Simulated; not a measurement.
# ScRh3, ωPBEh: a self-consistent calculation at fixed positions

Program: an electronic-structure code (development build), plane waves with its own PAW datasets. The cell is strained, with displaced atoms. It was generated, and needn't be a real material.

## Input

Lengths are in Å, energies in eV and positions fractional. Keys for the starting density, mixing and convergence are left out.

```yaml
crystal:
  lattice:
    - [3.828493, -0.001009, 0.015094]
    - [-0.001009, 3.82008, 0.016684]
    - [0.015094, 0.016684, 3.861441]
  atoms:
    - { symbol: Sc, position: [0.963652, 0.973965, 0.003868], spin: 0.0 }
    - { symbol: Rh, position: [0.011452, 0.451203, 0.484916], spin: 1.0 }
    - { symbol: Rh, position: [0.507159, 0.035478, 0.554549], spin: 1.0 }
    - { symbol: Rh, position: [0.513687, 0.553749, 0.929969], spin: 1.0 }
kpoints:
  mp_grid: { grid: [3, 3, 3], shift: [0, 0, 0] }
magnetization:
  spin_polarized: true
scf:
  occupations: { method: fermi_dirac }
hamiltonian:
  pseudopotentials: { kind: paw }
  xc: wpbeh
basis:
  ecutwfc: 420
```

## Result

The hybrid ran on the mesh above. Its free energy and density were then corrected to a 5×5×5 mesh, by adding the change that a PBE run showed between the two meshes.

- Free energy: -21345.4325 eV per cell, -5336.3581 eV per atom (its zero depends on the PAW datasets)
- Valence electrons: 62
- k-points at the start of the run: 14
- Spin: collinear
- Total spin moment of the cell: about 0.6 μB

Electrons near each atom are the smooth valence density's integral over a sphere (radii in Å: Sc 1.40, Rh 1.40). The spheres may overlap, only waves up to 11 Å⁻¹ are summed, and the values aren't ionic charges. The spin moments are the program's own, from other spheres that don't overlap.

| Atom | Electrons | Spin moment, μB |
|---|---|---|
| Sc 1 | 10.12 | -0.02 |
| Rh 2 | 16.61 | 0.20 |
| Rh 3 | 16.77 | 0.22 |
| Rh 4 | 16.75 | 0.15 |

Long-wave Fourier components of the smooth valence density, as the integral over the cell of the density times exp(-iG·r), in electrons:

| h k l | d, Å | Re | Im |
|---|---|---|---|
| 0 0 1 | 3.861 | -5.53 | 8.32 |
| 1 0 0 | 3.828 | -5.24 | 2.50 |
| 0 1 0 | 3.820 | -4.23 | -1.17 |
| 1 0 1 | 2.729 | -4.33 | -6.18 |
| 0 1 1 | 2.728 | -3.30 | 8.98 |
| 1 0 -1 | 2.708 | -3.18 | 10.9 |
| 1 -1 0 | 2.705 | -3.51 | 4.72 |
| 0 1 -1 | 2.704 | -1.46 | 8.82 |
| 1 1 0 | 2.703 | -4.73 | -1.51 |
| 1 1 1 | 2.227 | 25.7 | -0.17 |
| 1 -1 -1 | 2.216 | 25.7 | -0.71 |
| 1 -1 1 | 2.215 | 25.6 | 1.67 |
| 1 1 -1 | 2.203 | 24.4 | -2.33 |
| 0 0 2 | 1.931 | 18.8 | 1.93 |

This state isn't known to be the ground state. The atoms' spin moments are those before the correction to the finer mesh.
